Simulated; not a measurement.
# KAs4O6Y, PBE: a self-consistent calculation at fixed positions

Program: an electronic-structure code (development build), plane waves with its own PAW datasets. The cell is a known structure type with other elements put in, then strained and with its atoms displaced. It was generated, and needn't be a real material.

## Input

Lengths are in Å, energies in eV and positions fractional. Keys for the starting density, mixing and convergence are left out.

```yaml
crystal:
  lattice:
    - [5.299696, 0.113795, 0.18108]
    - [-2.551298, 4.445928, -0.101976]
    - [0.30846, -0.022494, 9.094772]
  atoms:
    - { symbol: K, position: [0.007279, 0.010934, 0.491855] }
    - { symbol: As, position: [0.338179, 0.649887, 0.206013] }
    - { symbol: As, position: [0.659368, 0.334969, 0.211153] }
    - { symbol: As, position: [0.346542, 0.660207, 0.792185] }
    - { symbol: As, position: [0.673191, 0.341567, 0.803131] }
    - { symbol: O, position: [0.499108, 0.009273, 0.307307] }
    - { symbol: O, position: [0.497276, 0.510769, 0.321364] }
    - { symbol: O, position: [0.009053, 0.507212, 0.324634] }
    - { symbol: O, position: [0.004887, 0.483792, 0.681476] }
    - { symbol: O, position: [0.507735, 0.496726, 0.683899] }
    - { symbol: O, position: [0.521612, 0.020144, 0.685813] }
    - { symbol: "Y", position: [0.998688, 0.012034, 0.999055] }
kpoints:
  mp_grid: { grid: [4, 4, 2], shift: [0.5, 0.5, 0.5] }
magnetization:
  spin_polarized: false
scf:
  occupations: { method: fermi_dirac }
  lower_state_search: "off"
hamiltonian:
  pseudopotentials: { kind: paw }
  xc: pbe
basis:
  ecutwfc: 420
```

## Result

- Free energy: -28211.1336 eV per cell, -2350.9278 eV per atom (its zero depends on the PAW datasets)
- Energy extrapolated to zero smearing: -28211.0092 eV per cell
- Valence electrons: 116
- k-points at the start of the run: 16
- Spin: not polarised

Electrons near each atom are the smooth valence density's integral over a sphere (radii in Å: K 1.40, As 1.40, O 0.95, Y 1.40). The spheres may overlap, only waves up to 11 Å⁻¹ are summed, and the values aren't ionic charges.

| Atom | Electrons |
|---|---|
| K 1 | 7.80 |
| As 2 | 15.11 |
| As 3 | 15.20 |
| As 4 | 15.00 |
| As 5 | 14.97 |
| O 6 | 5.83 |
| O 7 | 5.84 |
| O 8 | 5.68 |
| O 9 | 5.68 |
| O 10 | 5.82 |
| O 11 | 5.73 |
| Y 12 | 8.75 |

Long-wave Fourier components of the smooth valence density, as its integral over the cell times exp(-iG·r), in electrons:

| h k l | d, Å | Re | Im |
|---|---|---|---|
| 0 0 1 | 9.079 | 2.92 | -0.57 |
| 1 0 0 | 4.648 | -22.1 | 0.84 |
| 0 0 2 | 4.539 | -47.5 | 2.46 |
| 0 1 0 | 4.500 | -23.1 | -2.64 |
| 1 -1 0 | 4.474 | -17.3 | 2.34 |
| 1 0 1 | 4.235 | -4.31 | 1.10 |
| 1 -1 1 | 4.114 | -1.69 | -0.53 |
| 1 0 -1 | 4.046 | -1.00 | 0.44 |
| 0 1 -1 | 4.043 | -2.09 | -0.03 |
| 0 1 1 | 4.020 | -1.21 | -0.39 |
| 1 -1 -1 | 3.919 | -0.41 | 0.73 |
| 1 0 2 | 3.343 | 35.9 | -0.10 |
| 1 -1 2 | 3.289 | 34.2 | -0.92 |
| 0 1 -2 | 3.207 | 34.7 | 0.54 |

This state isn't known to be the ground state.
